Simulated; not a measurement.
# O8V2Yb2, r2SCAN +U: a self-consistent calculation at fixed positions

Program: an electronic-structure code (development build), plane waves with its own PAW datasets. The cell is strained, with displaced atoms. It was generated, and needn't be a real material.

## Input

Lengths are in Å, energies in eV and positions fractional. Keys for the starting density, mixing and convergence are left out.

```yaml
crystal:
  lattice:
    - [-3.5310198, 3.52833178, 3.12386963]
    - [3.52891124, -3.52279354, 3.11522862]
    - [3.54410586, 3.53587961, -3.11761133]
  atoms:
    - { symbol: O, position: [0.54080783, 0.34513126, 0.19519499] }
    - { symbol: O, position: [0.104363, 0.41536848, 0.30277024] }
    - { symbol: O, position: [0.18661096, 0.36287821, 0.82010133] }
    - { symbol: O, position: [0.09321591, 0.78211487, 0.67671255] }
    - { symbol: O, position: [0.21865205, 0.88213528, 0.31158035] }
    - { symbol: O, position: [0.63111256, 0.45404639, 0.79621894] }
    - { symbol: O, position: [0.60570245, 0.89616239, 0.69264548] }
    - { symbol: O, position: [0.65215623, 0.85542158, 0.19432066] }
    - { symbol: V, position: [0.47650854, 0.48830321, 0.00172652] }
    - { symbol: V, position: [0.24102092, 0.74724864, 0.50378681] }
    - { symbol: Yb, position: [0.99484192, 0.99490251, 0.97459183] }
    - { symbol: Yb, position: [0.76904429, 0.26249615, 0.51383344] }
kpoints:
  mp_grid: { grid: [4, 4, 4], shift: [0.0, 0.0, 0.0] }
magnetization:
  spin_polarized: false
scf:
  occupations: { method: cold, width: 0.036 }
hamiltonian:
  pseudopotentials: { kind: paw }
  xc: r2scan
  hubbard:
    projectors: all-electron-ortho-atomic
    sites:
      - { species: V, l: d, u_eff: 3.17 }
      - { species: O, l: p, u_eff: 4.67 }
basis:
  ecutwfc: 500
```

## Result

- Free energy: -37980.8864 eV per cell, -3165.0739 eV per atom (its zero depends on the PAW datasets)
- Energy extrapolated to zero smearing: -37980.8872 eV per cell
- Valence electrons: 122
- k-points at the start of the run: 36
- Spin: not polarised

Electrons near each atom are the smooth valence density's integral over a sphere (radii in Å: O 0.95, V 1.40, Yb 1.40). The spheres may overlap, only waves up to 11 Å⁻¹ are summed, and the values aren't ionic charges.

| Atom | Electrons |
|---|---|
| O 1 | 5.87 |
| O 2 | 5.89 |
| O 3 | 6.26 |
| O 4 | 6.05 |
| O 5 | 5.95 |
| O 6 | 5.80 |
| O 7 | 5.83 |
| O 8 | 5.79 |
| V 9 | 16.22 |
| V 10 | 16.30 |
| Yb 11 | 21.86 |
| Yb 12 | 21.82 |

Eigenvalues of the Hubbard occupation matrices (for one spin):

- O 1 2p: 0.79 0.84 0.85
- O 2 2p: 0.78 0.83 0.86
- O 3 2p: 0.75 0.82 0.82
- O 4 2p: 0.78 0.83 0.85
- O 5 2p: 0.77 0.81 0.86
- O 6 2p: 0.79 0.81 0.89
- O 7 2p: 0.80 0.83 0.86
- O 8 2p: 0.79 0.81 0.89
- V 9 3d: 0.25 0.27 0.33 0.34 0.39
- V 10 3d: 0.26 0.27 0.32 0.35 0.37

Long-wave Fourier components of the smooth valence density, as its integral over the cell times exp(-iG·r), in electrons:

| h k l | d, Å | Re | Im |
|---|---|---|---|
| 0 0 1 | 5.008 | -0.79 | 4.64 |
| 1 -1 0 | 4.989 | -0.02 | 1.88 |
| 1 0 -1 | 4.681 | 5.10 | -10.5 |
| 1 0 0 | 4.681 | 8.02 | 5.19 |
| 0 1 0 | 4.677 | 4.10 | -5.84 |
| 0 1 -1 | 4.672 | 6.89 | 2.58 |
| 1 -1 -1 | 3.537 | 57.9 | -2.10 |
| 1 -1 1 | 3.532 | 58.6 | 4.84 |
| 1 1 -1 | 3.119 | -0.10 | 1.30 |
| 0 1 1 | 2.824 | 4.65 | 2.98 |
| 1 0 -2 | 2.824 | 2.13 | -3.03 |
| 1 0 1 | 2.824 | -1.99 | -1.24 |
| 0 1 -2 | 2.821 | 3.39 | -7.07 |
| 2 -1 -1 | 2.819 | 3.77 | -0.69 |

This state isn't known to be the ground state.
